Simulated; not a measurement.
# Bi2Pt4P8, PBE: a self-consistent calculation at fixed positions

Program: an electronic-structure code (development build), plane waves with its own PAW datasets. The cell is a known structure type with other elements put in, at an estimated volume. It was generated, and needn't be a real material.

## Input

Lengths are in Å, energies in eV and positions fractional. Keys for the starting density, mixing and convergence are left out.

```yaml
crystal:
  lattice:
    - [6.98446, 0.0, 0.0]
    - [-3.238551, 6.869497, 0.0]
    - [-2.042898, -1.838678, 5.71129]
  atoms:
    - { symbol: Bi, position: [0.75, 0.8609, 0.143] }
    - { symbol: Bi, position: [0.25, 0.1391, 0.857] }
    - { symbol: Pt, position: [0.0, 0.5, 0.5] }
    - { symbol: Pt, position: [0.5, 0.0, 0.5] }
    - { symbol: Pt, position: [0.0, 0.5, 0.0] }
    - { symbol: Pt, position: [0.5, 0.5, 0.5] }
    - { symbol: P, position: [0.598, 0.282, 0.35] }
    - { symbol: P, position: [0.402, 0.718, 0.65] }
    - { symbol: P, position: [0.336, 0.5, 0.12] }
    - { symbol: P, position: [0.664, 0.5, 0.88] }
    - { symbol: P, position: [0.163, 0.85, 0.176] }
    - { symbol: P, position: [0.837, 0.15, 0.824] }
    - { symbol: P, position: [0.127, 0.274, 0.481] }
    - { symbol: P, position: [0.873, 0.726, 0.519] }
kpoints:
  mp_grid: { grid: [3, 3, 3], shift: [0.5, 0.0, 0.0] }
magnetization:
  spin_polarized: false
scf:
  occupations: { method: fermi_dirac }
  lower_state_search: "off"
hamiltonian:
  pseudopotentials: { kind: paw }
  xc: pbe
basis:
  ecutwfc: 420
```

## Result

- Free energy: -80929.4107 eV per cell, -5780.6722 eV per atom (its zero depends on the PAW datasets)
- Energy extrapolated to zero smearing: -80929.2433 eV per cell
- Valence electrons: 142
- k-points at the start of the run: 14
- Spin: not polarised

Electrons near each atom are the smooth valence density's integral over a sphere (radii in Å: Bi 1.40, Pt 1.40, P 1.39). The spheres may overlap, only waves up to 11 Å⁻¹ are summed, and the values aren't ionic charges.

| Atom | Electrons |
|---|---|
| Bi 1 | 12.78 |
| Bi 2 | 12.78 |
| Pt 3 | 17.38 |
| Pt 4 | 17.34 |
| Pt 5 | 17.41 |
| Pt 6 | 17.69 |
| P 7 | 4.88 |
| P 8 | 4.88 |
| P 9 | 4.82 |
| P 10 | 4.82 |
| P 11 | 4.66 |
| P 12 | 4.66 |
| P 13 | 4.70 |
| P 14 | 4.70 |

Long-wave Fourier components of the smooth valence density, as its integral over the cell times exp(-iG·r), in electrons:

| h k l | d, Å | Re | Im |
|---|---|---|---|
| 0 1 0 | 6.539 | -21.7 | 0.00 |
| 1 -1 0 | 6.055 | -9.90 | 0.00 |
| 1 0 0 | 5.738 | -0.75 | 0.00 |
| 0 0 1 | 5.711 | -18.8 | 0.00 |
| 1 0 -1 | 5.308 | 16.1 | 0.00 |
| 0 1 -1 | 5.155 | -4.83 | 0.00 |
| 1 -1 -1 | 4.527 | 4.09 | 0.00 |
| 1 -1 1 | 3.861 | 13.8 | 0.00 |
| 1 1 -1 | 3.808 | -17.9 | 0.00 |
| 0 1 1 | 3.767 | 17.1 | 0.00 |
| 1 -2 0 | 3.754 | 12.0 | 0.00 |
| 1 1 0 | 3.530 | -32.1 | 0.00 |
| 1 0 1 | 3.399 | 32.1 | 0.00 |
| 2 -1 -1 | 3.373 | -23.1 | 0.00 |

This state isn't known to be the ground state.
